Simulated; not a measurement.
# GeBa2O6Dy, PBE: a self-consistent calculation at fixed positions

Program: an electronic-structure code (development build), plane waves with its own PAW datasets. The cell is a known structure type with other elements put in, then strained and with its atoms displaced. It was generated, and needn't be a real material.

## Input

Lengths are in Å, energies in eV and positions fractional. Keys for the starting density, mixing and convergence are left out.

```yaml
crystal:
  lattice:
    - [-0.023996, 4.187871, 4.197782]
    - [4.153082, -0.021882, 4.195667]
    - [4.104952, 4.137626, 0.026248]
  atoms:
    - { symbol: Ge, position: [0.008559, 0.014843, 0.977771] }
    - { symbol: Ba, position: [0.276327, 0.289956, 0.239712] }
    - { symbol: Ba, position: [0.75518, 0.740096, 0.777025] }
    - { symbol: O, position: [0.800952, 0.218149, 0.256425] }
    - { symbol: O, position: [0.260432, 0.739689, 0.226351] }
    - { symbol: O, position: [0.266295, 0.759626, 0.78971] }
    - { symbol: O, position: [0.769357, 0.266003, 0.726734] }
    - { symbol: O, position: [0.222707, 0.22745, 0.757679] }
    - { symbol: O, position: [0.750123, 0.736745, 0.244524] }
    - { symbol: Dy, position: [0.510591, 0.476218, 0.507957] }
kpoints:
  mp_grid: { grid: [4, 4, 4], shift: [0.5, 0.0, 0.5] }
magnetization:
  spin_polarized: true
scf:
  occupations: { method: fermi_dirac }
hamiltonian:
  pseudopotentials: { kind: paw }
  xc: pbe
basis:
  ecutwfc: 420
```

## Result

- Free energy: -30213.2042 eV per cell, -3021.3204 eV per atom (its zero depends on the PAW datasets)
- Energy extrapolated to zero smearing: -30213.1719 eV per cell
- Valence electrons: 90
- k-points at the start of the run: 32
- Spin: collinear
- Total spin moment of the cell: about 6.0 μB

Electrons near each atom are the smooth valence density's integral over a sphere (radii in Å: Ge 1.40, Ba 1.40, O 0.95, Dy 1.40). The spheres may overlap, only waves up to 11 Å⁻¹ are summed, and the values aren't ionic charges. The spin moments are the program's own, from other spheres that don't overlap.

| Atom | Electrons | Spin moment, μB |
|---|---|---|
| Ge 1 | 13.84 | 0.00 |
| Ba 2 | 7.42 | 0.00 |
| Ba 3 | 7.38 | 0.00 |
| O 4 | 5.66 | 0.10 |
| O 5 | 5.64 | 0.18 |
| O 6 | 5.68 | 0.10 |
| O 7 | 5.70 | 0.10 |
| O 8 | 5.75 | 0.07 |
| O 9 | 5.62 | 0.15 |
| Dy 10 | 18.27 | 5.06 |

Long-wave Fourier components of the smooth valence density, as its integral over the cell times exp(-iG·r), in electrons:

| h k l | d, Å | Re | Im |
|---|---|---|---|
| 1 0 0 | 4.840 | -2.91 | 0.29 |
| 0 1 0 | 4.837 | -5.50 | -3.08 |
| 1 1 1 | 4.802 | 0.15 | -1.13 |
| 0 0 1 | 4.762 | -1.52 | 2.09 |
| 1 1 0 | 4.184 | 26.0 | -3.04 |
| 1 0 1 | 4.173 | 25.0 | -2.57 |
| 0 1 1 | 4.141 | 25.8 | 6.85 |
| 1 -1 0 | 2.965 | 19.8 | 0.55 |
| 2 1 1 | 2.965 | 18.4 | -9.45 |
| 1 2 1 | 2.951 | 19.3 | -1.50 |
| 0 1 -1 | 2.944 | 18.6 | 2.31 |
| 1 0 -1 | 2.934 | 19.0 | -4.69 |
| 1 1 2 | 2.914 | 19.8 | 2.79 |
| 2 0 1 | 2.531 | -0.68 | 1.88 |

This state isn't known to be the ground state. An open f shell has many self-consistent states, and a run often ends in a higher one.
